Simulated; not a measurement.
# Mn4Ge2F8, a composed functional: a self-consistent calculation at fixed positions

Program: an electronic-structure code (development build), plane waves with its own PAW datasets. The cell is a known structure type with other elements put in, then strained and with its atoms displaced. It was generated, and needn't be a real material.

## Input

Lengths are in Å, energies in eV and positions fractional. Keys for the starting density, mixing and convergence are left out.

```yaml
crystal:
  lattice:
    - [5.220526, -0.082152, -0.086796]
    - [-0.144789, 9.969302, -0.015004]
    - [-0.048726, -0.004779, 3.086424]
  atoms:
    - { symbol: Mn, position: [0.071735, 0.313697, 0.475041] }
    - { symbol: Mn, position: [0.873462, 0.698223, 0.477806] }
    - { symbol: Mn, position: [0.553149, 0.183859, 0.537622] }
    - { symbol: Mn, position: [0.43336, 0.829878, 0.425366] }
    - { symbol: Ge, position: [0.025939, 0.008833, 0.004761] }
    - { symbol: Ge, position: [0.513727, 0.5094, 0.971067] }
    - { symbol: F, position: [0.218463, 0.040743, 0.512445] }
    - { symbol: F, position: [0.773301, 0.955336, 0.464342] }
    - { symbol: F, position: [0.706896, 0.446207, 0.503305] }
    - { symbol: F, position: [0.269566, 0.557465, 0.444664] }
    - { symbol: F, position: [0.340633, 0.303675, 0.015166] }
    - { symbol: F, position: [0.573045, 0.677773, 0.90464] }
    - { symbol: F, position: [0.909297, 0.171551, 0.035953] }
    - { symbol: F, position: [0.106508, 0.819053, 0.03616] }
kpoints:
  mp_grid: { grid: [4, 2, 6], shift: [0.0, 0.5, 0.0] }
magnetization:
  spin_polarized: false
scf:
  occupations: { method: fermi_dirac }
  lower_state_search: "off"
hamiltonian:
  pseudopotentials: { kind: paw }
  xc: { exchange: { b88: 0.68, pbe: 0.32 }, correlation: lda }
basis:
  ecutwfc: 420
```

## Result

- Free energy: -30923.9076 eV per cell, -2208.8505 eV per atom (its zero depends on the PAW datasets)
- Energy extrapolated to zero smearing: -30923.4413 eV per cell
- Valence electrons: 144
- k-points at the start of the run: 24
- Spin: not polarised

Electrons near each atom are the smooth valence density's integral over a sphere (radii in Å: Mn 1.40, Ge 1.40, F 0.96). The spheres may overlap, only waves up to 11 Å⁻¹ are summed, and the values aren't ionic charges.

| Atom | Electrons |
|---|---|
| Mn 1 | 14.29 |
| Mn 2 | 14.21 |
| Mn 3 | 14.10 |
| Mn 4 | 14.26 |
| Ge 5 | 14.29 |
| Ge 6 | 14.02 |
| F 7 | 6.86 |
| F 8 | 6.78 |
| F 9 | 6.80 |
| F 10 | 6.77 |
| F 11 | 6.76 |
| F 12 | 6.89 |
| F 13 | 6.84 |
| F 14 | 6.78 |

Long-wave Fourier components of the smooth valence density, as its integral over the cell times exp(-iG·r), in electrons:

| h k l | d, Å | Re | Im |
|---|---|---|---|
| 0 1 0 | 9.966 | 3.68 | 0.07 |
| 1 0 0 | 5.217 | -2.64 | -1.48 |
| 0 2 0 | 4.983 | -7.16 | -1.24 |
| 1 -1 0 | 4.681 | 23.3 | 0.69 |
| 1 1 0 | 4.565 | 12.1 | -8.00 |
| 1 -2 0 | 3.659 | -13.2 | -3.83 |
| 1 2 0 | 3.550 | 11.5 | 1.57 |
| 0 3 0 | 3.322 | -0.72 | 2.14 |
| 0 0 1 | 3.085 | -22.3 | -6.47 |
| 0 1 -1 | 2.950 | -4.54 | 3.27 |
| 0 1 1 | 2.944 | 3.57 | -3.65 |
| 1 -3 0 | 2.841 | 30.7 | 5.86 |
| 1 3 0 | 2.764 | 44.3 | -7.75 |
| 1 0 -1 | 2.694 | 7.76 | 0.42 |

This state isn't known to be the ground state.
